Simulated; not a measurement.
# Rh6CaAs4, r2SCAN: a self-consistent calculation at fixed positions

Program: an electronic-structure code (development build), plane waves with its own PAW datasets. The cell is a slab in vacuum. It was generated, and needn't be a real material.

## Input

Lengths are in Å, energies in eV and positions fractional. Keys for the starting density, mixing and convergence are left out.

```yaml
crystal:
  lattice:
    - [7.314738, 0.0, 0.0]
    - [-0.269185, -3.712218, 0.0]
    - [0.0, 0.0, 13.576099]
  atoms:
    - { symbol: Rh, position: [0.382238, 0.962141, 0.150731], spin: 1.0 }
    - { symbol: Rh, position: [0.812893, 0.996326, 0.162574], spin: 1.0 }
    - { symbol: Rh, position: [0.119586, 0.956876, 0.404924], spin: 1.0 }
    - { symbol: Ca, position: [0.636826, 0.945866, 0.366498] }
    - { symbol: As, position: [0.782133, 0.454984, 0.039289] }
    - { symbol: As, position: [0.327328, 0.475055, 0.030774] }
    - { symbol: As, position: [0.576668, 0.466493, 0.218359] }
    - { symbol: As, position: [0.09359, 0.96091, 0.245171] }
    - { symbol: Rh, position: [0.88072, 0.433797, 0.303688], spin: 1.0 }
    - { symbol: Rh, position: [0.295424, 0.492725, 0.309841], spin: 1.0 }
    - { symbol: Rh, position: [0.075268, 0.477406, 0.134238], spin: 1.0 }
kpoints:
  mp_grid: { grid: [3, 5, 1], shift: [0.5, 0.0, 0.0] }
magnetization:
  spin_polarized: true
scf:
  occupations: { method: cold, width: 0.1837 }
hamiltonian:
  pseudopotentials: { kind: paw }
  xc: r2scan
basis:
  ecutwfc: 500
```

## Result

- Free energy: -59771.3146 eV per cell, -5433.7559 eV per atom (its zero depends on the PAW datasets)
- Energy extrapolated to zero smearing: -59771.3193 eV per cell
- Valence electrons: 172
- k-points at the start of the run: 8
- Spin: collinear, with every site's spin moment under 0.01 μB

Electrons near each atom are the smooth valence density's integral over a sphere (radii in Å: Rh 1.40, Ca 1.40, As 1.40). The spheres may overlap, only waves up to 11 Å⁻¹ are summed, and the values aren't ionic charges.

| Atom | Electrons |
|---|---|
| Rh 1 | 16.49 |
| Rh 2 | 16.65 |
| Rh 3 | 16.35 |
| Ca 4 | 8.64 |
| As 5 | 14.00 |
| As 6 | 14.11 |
| As 7 | 14.52 |
| As 8 | 15.19 |
| Rh 9 | 16.55 |
| Rh 10 | 16.47 |
| Rh 11 | 16.70 |

Long-wave Fourier components of the smooth valence density, as its integral over the cell times exp(-iG·r), in electrons:

| h k l | d, Å | Re | Im |
|---|---|---|---|
| 0 0 1 | 13.576 | 29.6 | -123 |
| 1 0 0 | 7.296 | 16.7 | -11.6 |
| 0 0 2 | 6.788 | -33.9 | -18.1 |
| 1 0 1 | 6.426 | -14.6 | -8.47 |
| 1 0 -1 | 6.426 | -0.99 | 18.8 |
| 1 0 2 | 4.970 | 1.38 | 3.77 |
| 1 0 -2 | 4.970 | -11.0 | -7.58 |
| 0 0 3 | 4.525 | 6.79 | -10.2 |
| 1 0 3 | 3.846 | -5.97 | -7.62 |
| 1 0 -3 | 3.846 | 5.93 | 2.09 |
| 0 1 0 | 3.712 | -15.7 | -3.19 |
| 2 0 0 | 3.648 | -15.9 | 5.70 |
| 0 1 1 | 3.581 | -24.1 | -2.30 |
| 0 1 -1 | 3.581 | -21.9 | -11.0 |

This state isn't known to be the ground state.
